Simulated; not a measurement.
# As6Mo4, a composed functional: a self-consistent calculation at fixed positions

Program: an electronic-structure code (development build), plane waves with its own PAW datasets. The system is an isolated atom, molecule or cluster in a periodic box.

## Input

Lengths are in Å, energies in eV and positions fractional. Keys for the starting density, mixing and convergence are left out.

```yaml
crystal:
  lattice:
    - [16.530275, 0.0, 0.0]
    - [0.0, 16.530275, 0.0]
    - [0.0, 0.0, 16.530275]
  atoms:
    - { symbol: As, position: [0.5, 0.5, 0.5] }
    - { symbol: Mo, position: [0.385688624, 0.403115634, 0.462100654], spin: 2 }
    - { symbol: Mo, position: [0.385688624, 0.59860467, 0.462100654], spin: 2 }
    - { symbol: Mo, position: [0.461535565, 0.59860467, 0.622943725], spin: 2 }
    - { symbol: As, position: [0.337453891, 0.505258655, 0.35569555] }
    - { symbol: As, position: [0.465307206, 0.407514137, 0.330827841] }
    - { symbol: As, position: [0.509770298, 0.505258655, 0.729348828] }
    - { symbol: As, position: [0.347224189, 0.5, 0.585044379] }
    - { symbol: As, position: [0.465307206, 0.603003173, 0.330827841] }
    - { symbol: Mo, position: [0.461535565, 0.403115634, 0.622943725], spin: 2 }
kpoints:
  mp_grid: { grid: [1, 1, 1], shift: [0.0, 0.0, 0.0] }
magnetization:
  spin_polarized: true
scf:
  occupations: { method: fermi_dirac }
hamiltonian:
  pseudopotentials: { kind: paw }
  xc: { exchange: { pbe: 0.42, rpw86: 0.58 }, correlation: pbe }
basis:
  ecutwfc: 420
```

## Result

- Free energy: -49155.3932 eV per cell, -4915.5393 eV per atom (its zero depends on the PAW datasets)
- Energy extrapolated to zero smearing: -49155.2592 eV per cell
- Valence electrons: 146
- k-points at the start of the run: 1
- Spin: collinear
- Total spin moment of the cell: about 6.0 μB

Electrons near each atom are the smooth valence density's integral over a sphere (radii in Å: As 1.40, Mo 1.40). The spheres may overlap, only waves up to 11 Å⁻¹ are summed, and the values aren't ionic charges. The spin moments are the program's own, from other spheres that don't overlap.

| Atom | Electrons | Spin moment, μB |
|---|---|---|
| As 1 | 14.12 | -0.06 |
| Mo 2 | 12.56 | 0.49 |
| Mo 3 | 12.59 | 0.43 |
| Mo 4 | 12.47 | 1.53 |
| As 5 | 14.04 | 0.01 |
| As 6 | 13.79 | 0.02 |
| As 7 | 13.96 | -0.11 |
| As 8 | 14.15 | -0.08 |
| As 9 | 13.78 | 0.02 |
| Mo 10 | 12.44 | 1.68 |

Long-wave Fourier components of the smooth valence density, as its integral over the cell times exp(-iG·r), in electrons:

| h k l | d, Å | Re | Im |
|---|---|---|---|
| 0 0 1 | 16.530 | -98.8 | -2.76 |
| 0 1 0 | 16.530 | -128 | 2.02 |
| 1 0 0 | 16.530 | -122 | -54.6 |
| 0 1 1 | 11.689 | 86.8 | -0.66 |
| 0 1 -1 | 11.689 | 85.7 | -1.21 |
| 1 0 1 | 11.689 | 70.4 | 41.3 |
| 1 0 -1 | 11.689 | 89.8 | 43.4 |
| 1 1 0 | 11.689 | 106 | 46.4 |
| 1 -1 0 | 11.689 | 105 | 49.8 |
| 1 1 1 | 9.544 | -61.5 | -33.8 |
| 1 1 -1 | 9.544 | -78.1 | -39.1 |
| 1 -1 1 | 9.544 | -60.0 | -34.3 |
| 1 -1 -1 | 9.544 | -77.9 | -41.6 |
| 0 0 2 | 8.265 | 12.2 | 7.96 |

This state isn't known to be the ground state.
